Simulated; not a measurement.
# SrBi2O6, PBE: a self-consistent calculation at fixed positions

Program: an electronic-structure code (development build), plane waves with its own PAW datasets. The cell is strained, with displaced atoms. It was generated, and needn't be a real material.

## Input

Lengths are in Å, energies in eV and positions fractional. Keys for the starting density, mixing and convergence are left out.

```yaml
crystal:
  lattice:
    - [2.753558, 4.846833, 0.018666]
    - [-2.820958, 4.885747, 0.032802]
    - [-0.013624, 0.02864, 5.287805]
  atoms:
    - { symbol: Sr, position: [0.997927, 0.012029, 0.012389] }
    - { symbol: Bi, position: [0.387792, 0.276284, 0.486695] }
    - { symbol: Bi, position: [0.669313, 0.642389, 0.48563] }
    - { symbol: O, position: [0.616081, 0.36908, 0.26785] }
    - { symbol: O, position: [0.006751, 0.621223, 0.254726] }
    - { symbol: O, position: [0.391334, 0.007746, 0.249679] }
    - { symbol: O, position: [0.005662, 0.298674, 0.737837] }
    - { symbol: O, position: [0.359485, 0.652831, 0.706182] }
    - { symbol: O, position: [0.58851, 0.029661, 0.713086] }
kpoints:
  mp_grid: { grid: [4, 4, 4], shift: [0.5, 0.5, 0.0] }
magnetization:
  spin_polarized: false
scf:
  occupations: { method: fermi_dirac, width: 0.0291 }
  lower_state_search: "off"
hamiltonian:
  pseudopotentials: { kind: paw }
  xc: pbe
basis:
  ecutwfc: 420
```

## Result

- Free energy: -31735.8833 eV per cell, -3526.2093 eV per atom (its zero depends on the PAW datasets)
- Energy extrapolated to zero smearing: -31735.8833 eV per cell
- Valence electrons: 76
- k-points at the start of the run: 32
- Spin: not polarised

Electrons near each atom are the smooth valence density's integral over a sphere (radii in Å: Sr 1.40, Bi 1.40, O 0.95). The spheres may overlap, only waves up to 11 Å⁻¹ are summed, and the values aren't ionic charges.

| Atom | Electrons |
|---|---|
| Sr 1 | 8.15 |
| Bi 2 | 13.74 |
| Bi 3 | 12.96 |
| O 4 | 5.76 |
| O 5 | 5.52 |
| O 6 | 5.69 |
| O 7 | 5.55 |
| O 8 | 5.59 |
| O 9 | 5.86 |

Long-wave Fourier components of the smooth valence density, as its integral over the cell times exp(-iG·r), in electrons:

| h k l | d, Å | Re | Im |
|---|---|---|---|
| 0 0 1 | 5.287 | -19.6 | -2.84 |
| 0 1 0 | 4.866 | -3.41 | -5.10 |
| 1 1 0 | 4.866 | -6.06 | -1.92 |
| 1 0 0 | 4.808 | -12.2 | 0.97 |
| 1 1 1 | 3.600 | 15.6 | 2.13 |
| 0 1 1 | 3.598 | 14.2 | 3.88 |
| 0 1 -1 | 3.563 | 11.8 | -1.51 |
| 1 1 -1 | 3.562 | 9.97 | -2.54 |
| 1 0 1 | 3.559 | 19.9 | -0.92 |
| 1 0 -1 | 3.556 | 17.0 | -2.76 |
| 1 2 0 | 2.821 | 3.61 | 3.81 |
| 1 -1 0 | 2.787 | 4.26 | -5.63 |
| 2 1 0 | 2.787 | 9.65 | -2.96 |
| 0 0 2 | 2.644 | -5.92 | -1.72 |

This state isn't known to be the ground state.
